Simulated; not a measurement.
# RbZn4P3, PBE: a self-consistent calculation at fixed positions

Program: an electronic-structure code (development build), plane waves with its own PAW datasets. The cell is strained, with displaced atoms. It was generated, and needn't be a real material.

## Input

Lengths are in Å, energies in eV and positions fractional. Keys for the starting density, mixing and convergence are left out.

```yaml
crystal:
  lattice:
    - [4.089666, 0.019701, -0.022378]
    - [0.019701, 4.114503, 0.009704]
    - [-0.055508, 0.024071, 10.184021]
  atoms:
    - { symbol: Rb, position: [0.031558, 0.980518, 0.499584] }
    - { symbol: Zn, position: [0.015423, 0.533391, 0.156612] }
    - { symbol: Zn, position: [0.498438, 0.986241, 0.167077] }
    - { symbol: Zn, position: [0.977051, 0.464388, 0.850309] }
    - { symbol: Zn, position: [0.462514, 0.989448, 0.830793] }
    - { symbol: P, position: [0.511067, 0.537113, 0.290354] }
    - { symbol: P, position: [0.533933, 0.483069, 0.720326] }
    - { symbol: P, position: [0.974064, 0.986933, 0.989135] }
kpoints:
  mp_grid: { grid: [5, 5, 2], shift: [0.0, 0.5, 0.0] }
magnetization:
  spin_polarized: false
scf:
  occupations: { method: methfessel_paxton, width: 0.0103 }
  lower_state_search: "off"
hamiltonian:
  pseudopotentials: { kind: paw }
  xc: pbe
total_charge: 1
basis:
  ecutwfc: 420
```

## Result

- Free energy: -18819.1664 eV per cell, -2352.3958 eV per atom (its zero depends on the PAW datasets)
- Energy extrapolated to zero smearing: -18819.1664 eV per cell
- Valence electrons: 71
- k-points at the start of the run: 26
- Spin: not polarised

Electrons near each atom are the smooth valence density's integral over a sphere (radii in Å: Rb 1.40, Zn 1.40, P 1.39). The spheres may overlap, only waves up to 11 Å⁻¹ are summed, and the values aren't ionic charges.

| Atom | Electrons |
|---|---|
| Rb 1 | 7.41 |
| Zn 2 | 11.19 |
| Zn 3 | 11.25 |
| Zn 4 | 11.37 |
| Zn 5 | 11.29 |
| P 6 | 4.45 |
| P 7 | 4.51 |
| P 8 | 4.47 |

Long-wave Fourier components of the smooth valence density, as its integral over the cell times exp(-iG·r), in electrons:

| h k l | d, Å | Re | Im |
|---|---|---|---|
| 0 0 1 | 10.184 | 18.8 | 0.15 |
| 0 0 2 | 5.092 | -14.2 | 1.12 |
| 0 1 0 | 4.114 | 3.07 | 2.67 |
| 1 0 0 | 4.089 | 2.66 | -1.72 |
| 0 1 1 | 3.821 | 1.58 | 0.41 |
| 1 0 -1 | 3.809 | 0.50 | 0.46 |
| 0 1 -1 | 3.808 | -7.19 | -0.36 |
| 1 0 1 | 3.780 | -0.38 | 0.58 |
| 0 0 3 | 3.394 | -35.0 | 0.93 |
| 0 1 2 | 3.208 | 10.4 | -0.56 |
| 1 0 -2 | 3.206 | 13.2 | -0.62 |
| 0 1 -2 | 3.193 | 3.58 | -0.05 |
| 1 0 2 | 3.171 | 12.5 | 0.54 |
| 1 1 0 | 2.914 | -22.8 | -4.34 |

This state isn't known to be the ground state.
